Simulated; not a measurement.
# O7Zn2F2, r2SCAN: a self-consistent calculation at fixed positions

Program: an electronic-structure code (development build), plane waves with its own PAW datasets. The cell is a known structure type with other elements put in, at an estimated volume. It was generated, and needn't be a real material.

## Input

Lengths are in Å, energies in eV and positions fractional. Keys for the starting density, mixing and convergence are left out.

```yaml
crystal:
  lattice:
    - [3.116648, 3.976247, 0.0]
    - [3.116648, -3.976247, 0.0]
    - [1.053782, 0.0, -4.201481]
  atoms:
    - { symbol: O, position: [0.0, 0.0, 0.0] }
    - { symbol: O, position: [0.388, 0.078, 0.29] }
    - { symbol: O, position: [0.922, 0.612, 0.71] }
    - { symbol: O, position: [0.612, 0.922, 0.71] }
    - { symbol: O, position: [0.078, 0.388, 0.29] }
    - { symbol: Zn, position: [0.306, 0.694, 0.5] }
    - { symbol: Zn, position: [0.694, 0.306, 0.5] }
    - { symbol: F, position: [0.217, 0.217, 0.105] }
    - { symbol: F, position: [0.783, 0.783, 0.895] }
    - { symbol: O, position: [0.405, 0.405, 0.778] }
    - { symbol: O, position: [0.595, 0.595, 0.222] }
kpoints:
  mp_grid: { grid: [4, 4, 4], shift: [0.5, 0.5, 0.0] }
magnetization:
  spin_polarized: false
scf:
  occupations: { method: gaussian, width: 0.0135 }
  lower_state_search: "off"
hamiltonian:
  pseudopotentials: { kind: paw }
  xc: r2scan
basis:
  ecutwfc: 500
```

## Result

- Free energy: -12212.6213 eV per cell, -1110.2383 eV per atom (its zero depends on the PAW datasets)
- Energy extrapolated to zero smearing: -12212.6211 eV per cell
- Valence electrons: 80
- k-points at the start of the run: 22
- Spin: not polarised

Electrons near each atom are the smooth valence density's integral over a sphere (radii in Å: O 0.95, Zn 1.40, F 0.96). The spheres may overlap, only waves up to 11 Å⁻¹ are summed, and the values aren't ionic charges.

| Atom | Electrons |
|---|---|
| O 1 | 5.59 |
| O 2 | 5.62 |
| O 3 | 5.62 |
| O 4 | 5.62 |
| O 5 | 5.62 |
| Zn 6 | 12.12 |
| Zn 7 | 12.12 |
| F 8 | 6.87 |
| F 9 | 6.87 |
| O 10 | 5.58 |
| O 11 | 5.58 |

Long-wave Fourier components of the smooth valence density, as its integral over the cell times exp(-iG·r), in electrons:

| h k l | d, Å | Re | Im |
|---|---|---|---|
| 0 1 0 | 4.813 | -6.72 | 0.00 |
| 1 0 0 | 4.813 | -6.72 | 0.00 |
| 0 0 1 | 4.202 | -8.32 | 0.00 |
| 1 -1 0 | 3.976 | 4.56 | 0.00 |
| 0 1 1 | 3.521 | -0.36 | 0.00 |
| 1 0 1 | 3.521 | -0.36 | 0.00 |
| 1 1 0 | 3.023 | -1.75 | 0.00 |
| 0 1 -1 | 2.899 | 20.1 | 0.00 |
| 1 0 -1 | 2.899 | 20.1 | 0.00 |
| 1 -1 1 | 2.888 | 27.3 | 0.00 |
| 1 -1 -1 | 2.888 | 27.3 | 0.00 |
| 1 1 1 | 2.798 | -27.5 | 0.00 |
| 1 -2 0 | 2.428 | 10.7 | 0.00 |
| 2 -1 0 | 2.428 | 10.7 | 0.00 |

This state isn't known to be the ground state.
